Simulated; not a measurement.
# Mo2Te4, PBEsol: a self-consistent calculation at fixed positions

Program: an electronic-structure code (development build), plane waves with its own PAW datasets. The cell is strained, with displaced atoms. It was generated, and needn't be a real material.

## Input

Lengths are in Å, energies in eV and positions fractional. Keys for the starting density, mixing and convergence are left out.

```yaml
crystal:
  lattice:
    - [1.764195, 3.051993, -0.019612]
    - [-1.787131, 3.065235, 0.008702]
    - [-0.112355, -0.024996, 14.148817]
  atoms:
    - { symbol: Mo, position: [0.312454, 0.230609, 0.224918] }
    - { symbol: Mo, position: [0.619371, 0.616502, 0.758916] }
    - { symbol: Te, position: [0.286965, 0.270509, 0.633911] }
    - { symbol: Te, position: [0.628511, 0.663733, 0.13028] }
    - { symbol: Te, position: [0.321904, 0.41368, 0.873116] }
    - { symbol: Te, position: [0.532499, 0.756914, 0.363946] }
kpoints:
  mp_grid: { grid: [6, 6, 2], shift: [0.5, 0.5, 0.0] }
magnetization:
  spin_polarized: false
scf:
  occupations: { method: fermi_dirac }
  lower_state_search: "off"
hamiltonian:
  pseudopotentials: { kind: paw }
  xc: pbesol
basis:
  ecutwfc: 420
```

## Result

- Free energy: -37397.5365 eV per cell, -6232.9228 eV per atom (its zero depends on the PAW datasets)
- Energy extrapolated to zero smearing: -37397.5020 eV per cell
- Valence electrons: 92
- k-points at the start of the run: 36
- Spin: not polarised

Electrons near each atom are the smooth valence density's integral over a sphere (radii in Å: Mo 1.40, Te 1.40). The spheres may overlap, only waves up to 11 Å⁻¹ are summed, and the values aren't ionic charges.

| Atom | Electrons |
|---|---|
| Mo 1 | 13.29 |
| Mo 2 | 13.05 |
| Te 3 | 14.22 |
| Te 4 | 14.69 |
| Te 5 | 14.48 |
| Te 6 | 14.18 |

Long-wave Fourier components of the smooth valence density, as its integral over the cell times exp(-iG·r), in electrons:

| h k l | d, Å | Re | Im |
|---|---|---|---|
| 0 0 1 | 14.147 | 3.81 | -0.23 |
| 0 0 2 | 7.074 | -29.0 | -2.50 |
| 0 0 3 | 4.716 | -4.89 | -0.01 |
| 0 0 4 | 3.537 | -25.7 | 3.67 |
| 0 1 0 | 3.081 | -19.0 | 0.70 |
| 1 0 0 | 3.061 | -31.2 | -11.0 |
| 1 1 0 | 3.058 | -21.6 | -11.4 |
| 0 1 1 | 3.018 | 1.99 | -9.05 |
| 0 1 -1 | 3.003 | -19.2 | 11.4 |
| 1 0 -1 | 3.002 | -7.56 | -1.68 |
| 1 1 -1 | 2.992 | 16.8 | -0.56 |
| 1 1 1 | 2.987 | -9.00 | 8.46 |
| 1 0 1 | 2.982 | 6.22 | 7.11 |
| 0 1 2 | 2.837 | -3.19 | -1.08 |

This state isn't known to be the ground state.
